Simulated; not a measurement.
# Ti2Cd, PBE with spin-orbit coupling: a self-consistent calculation at fixed positions

Program: an electronic-structure code (development build), plane waves with its own PAW datasets. The cell matches entry 1525205 of the Crystallography Open Database, at 0.991 times its volume per atom.

## Input

Lengths are in Å, energies in eV and positions fractional. Keys for the starting density, mixing and convergence are left out.

```yaml
crystal:
  lattice:
    - [0.0, 2.856429, 0.0]
    - [2.856429, 0.0, 0.0]
    - [1.428215, 1.428215, -6.689926]
  atoms:
    - { symbol: Ti, position: [0.324, 0.324, 0.352] }
    - { symbol: Ti, position: [0.676, 0.676, 0.648] }
    - { symbol: Cd, position: [0.0, 0.0, 0.0] }
kpoints:
  mp_grid: { grid: [6, 6, 3], shift: [0.5, 0.5, 0.5] }
magnetization:
  noncollinear: true
  spin_orbit: true
scf:
  occupations: { method: cold, width: 0.0304 }
hamiltonian:
  pseudopotentials: { kind: paw_fr }
  xc: pbe
basis:
  ecutwfc: 420
```

## Result

- Free energy: -13256.8468 eV per cell, -4418.9489 eV per atom (its zero depends on the PAW datasets)
- Energy extrapolated to zero smearing: -13256.8464 eV per cell
- Valence electrons: 44
- k-points at the start of the run: 33
- Spin: spinor wavefunctions, with every site's spin moment under 0.01 μB

Electrons near each atom are the smooth valence density's integral over a sphere (radii in Å: Ti 1.40, Cd 1.40). The spheres may overlap, only waves up to 11 Å⁻¹ are summed, and the values aren't ionic charges.

| Atom | Electrons |
|---|---|
| Ti 1 | 10.91 |
| Ti 2 | 10.91 |
| Cd 3 | 18.92 |

Long-wave Fourier components of the smooth valence density, as its integral over the cell times exp(-iG·r), in electrons:

| h k l | d, Å | Re | Im |
|---|---|---|---|
| 0 0 1 | 6.690 | 5.45 | 0.00 |
| 0 0 2 | 3.345 | 10.1 | 0.00 |
| 0 1 0 | 2.793 | 6.69 | 0.00 |
| 0 1 1 | 2.793 | 6.69 | 0.00 |
| 1 0 0 | 2.793 | 6.69 | 0.00 |
| 1 0 1 | 2.793 | 6.69 | 0.00 |
| 0 1 2 | 2.405 | 22.9 | 0.00 |
| 0 1 -1 | 2.405 | 22.9 | 0.00 |
| 1 0 2 | 2.405 | 22.9 | 0.00 |
| 1 0 -1 | 2.405 | 22.9 | 0.00 |
| 0 0 3 | 2.230 | 20.6 | 0.00 |
| 1 -1 0 | 2.020 | 19.1 | 0.00 |
| 1 1 1 | 2.020 | 19.1 | 0.00 |
| 0 1 3 | 1.953 | 2.10 | 0.00 |

This state isn't known to be the ground state.
